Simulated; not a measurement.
# W3Ge6, PBE: a self-consistent calculation at fixed positions

Program: an electronic-structure code (development build), plane waves with its own PAW datasets. The cell is a known structure type with other elements put in, then strained and with its atoms displaced. It was generated, and needn't be a real material.

## Input

Lengths are in Å, energies in eV and positions fractional. Keys for the starting density, mixing and convergence are left out.

```yaml
crystal:
  lattice:
    - [2.460709, 4.255972, 0.003534]
    - [-2.460012, 4.255569, 0.010132]
    - [-0.00901, 0.010774, 6.702342]
  atoms:
    - { symbol: W, position: [0.496535, 0.509004, 0.491166] }
    - { symbol: W, position: [0.490437, 0.015488, 0.824873] }
    - { symbol: W, position: [0.996424, 0.508908, 0.161524] }
    - { symbol: Ge, position: [0.163093, 0.174781, 0.502594] }
    - { symbol: Ge, position: [0.837669, 0.334165, 0.832341] }
    - { symbol: Ge, position: [0.669221, 0.170862, 0.167028] }
    - { symbol: Ge, position: [0.842025, 0.825958, 0.499847] }
    - { symbol: Ge, position: [0.167189, 0.670002, 0.838004] }
    - { symbol: Ge, position: [0.350251, 0.817863, 0.164435] }
kpoints:
  mp_grid: { grid: [4, 4, 3], shift: [0.0, 0.0, 0.5] }
magnetization:
  spin_polarized: false
scf:
  occupations: { method: fermi_dirac }
  lower_state_search: "off"
hamiltonian:
  pseudopotentials: { kind: paw }
  xc: pbe
basis:
  ecutwfc: 420
```

## Result

- Free energy: -56922.7627 eV per cell, -6324.7514 eV per atom (its zero depends on the PAW datasets)
- Energy extrapolated to zero smearing: -56922.7017 eV per cell
- Valence electrons: 126
- k-points at the start of the run: 26
- Spin: not polarised

Electrons near each atom are the smooth valence density's integral over a sphere (radii in Å: W 1.40, Ge 1.40). The spheres may overlap, only waves up to 11 Å⁻¹ are summed, and the values aren't ionic charges.

| Atom | Electrons |
|---|---|
| W 1 | 12.46 |
| W 2 | 12.46 |
| W 3 | 12.49 |
| Ge 4 | 13.21 |
| Ge 5 | 13.20 |
| Ge 6 | 13.20 |
| Ge 7 | 13.20 |
| Ge 8 | 13.21 |
| Ge 9 | 13.23 |

Long-wave Fourier components of the smooth valence density, as its integral over the cell times exp(-iG·r), in electrons:

| h k l | d, Å | Re | Im |
|---|---|---|---|
| 0 0 1 | 6.702 | 0.17 | -0.05 |
| 1 0 0 | 4.260 | 1.55 | -0.23 |
| 0 1 0 | 4.260 | -0.66 | 0.63 |
| 1 1 0 | 4.256 | 1.45 | -0.05 |
| 0 1 1 | 3.602 | -0.49 | -1.22 |
| 1 1 1 | 3.598 | 4.56 | -1.05 |
| 1 0 -1 | 3.597 | -3.52 | -4.28 |
| 1 0 1 | 3.594 | -0.62 | 4.49 |
| 0 1 -1 | 3.589 | -3.81 | 1.34 |
| 1 1 -1 | 3.587 | 3.88 | 1.59 |
| 0 0 2 | 3.351 | 0.30 | -0.02 |
| 0 1 2 | 2.639 | 1.92 | -3.85 |
| 1 1 2 | 2.637 | -5.85 | 1.42 |
| 1 0 -2 | 2.635 | 3.60 | -5.98 |

This state isn't known to be the ground state.
